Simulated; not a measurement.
# Rh2Pb4, PBEsol: a self-consistent calculation at fixed positions

Program: an electronic-structure code (development build), plane waves with its own PAW datasets. The cell is a known structure type with other elements put in, then strained and with its atoms displaced. It was generated, and needn't be a real material.

## Input

Lengths are in Å, energies in eV and positions fractional. Keys for the starting density, mixing and convergence are left out.

```yaml
crystal:
  lattice:
    - [0.103818, 0.082111, 5.600757]
    - [3.513404, -3.390263, 2.813682]
    - [3.575186, 3.555863, -2.686429]
  atoms:
    - { symbol: Rh, position: [0.221429, 0.024648, 0.009374] }
    - { symbol: Rh, position: [0.730761, 0.016964, 0.996689] }
    - { symbol: Pb, position: [0.668546, 0.515698, 0.814212] }
    - { symbol: Pb, position: [0.137251, 0.204479, 0.480687] }
    - { symbol: Pb, position: [0.387442, 0.462764, 0.174794] }
    - { symbol: Pb, position: [0.85994, 0.786155, 0.482715] }
kpoints:
  mp_grid: { grid: [4, 4, 4], shift: [0.5, 0.0, 0.0] }
magnetization:
  spin_polarized: false
scf:
  occupations: { method: fermi_dirac }
  lower_state_search: "off"
hamiltonian:
  pseudopotentials: { kind: paw }
  xc: pbesol
basis:
  ecutwfc: 420
```

## Result

- Free energy: -59696.7282 eV per cell, -9949.4547 eV per atom (its zero depends on the PAW datasets)
- Energy extrapolated to zero smearing: -59696.6558 eV per cell
- Valence electrons: 90
- k-points at the start of the run: 32
- Spin: not polarised

Electrons near each atom are the smooth valence density's integral over a sphere (radii in Å: Rh 1.40, Pb 1.40). The spheres may overlap, only waves up to 11 Å⁻¹ are summed, and the values aren't ionic charges.

| Atom | Electrons |
|---|---|
| Rh 1 | 16.12 |
| Rh 2 | 16.17 |
| Pb 3 | 12.03 |
| Pb 4 | 12.06 |
| Pb 5 | 12.08 |
| Pb 6 | 12.03 |

Long-wave Fourier components of the smooth valence density, as its integral over the cell times exp(-iG·r), in electrons:

| h k l | d, Å | Re | Im |
|---|---|---|---|
| 0 0 1 | 5.104 | 16.3 | -2.74 |
| 0 1 0 | 4.874 | 12.5 | -4.97 |
| 1 1 0 | 4.468 | -1.51 | -1.55 |
| 1 0 0 | 4.436 | 1.17 | 2.48 |
| 1 1 -1 | 4.318 | 1.43 | 0.80 |
| 1 0 -1 | 4.316 | -2.43 | -0.13 |
| 0 1 1 | 3.540 | 9.65 | -5.31 |
| 0 1 -1 | 3.510 | 15.1 | -2.49 |
| 1 1 1 | 2.848 | 21.3 | 0.20 |
| 1 0 1 | 2.832 | -22.7 | 0.76 |
| 2 1 -1 | 2.798 | 7.20 | -9.07 |
| 1 0 -2 | 2.739 | 23.5 | -4.71 |
| 1 2 0 | 2.736 | -17.6 | -0.59 |
| 1 1 -2 | 2.732 | -19.2 | 3.93 |

This state isn't known to be the ground state.
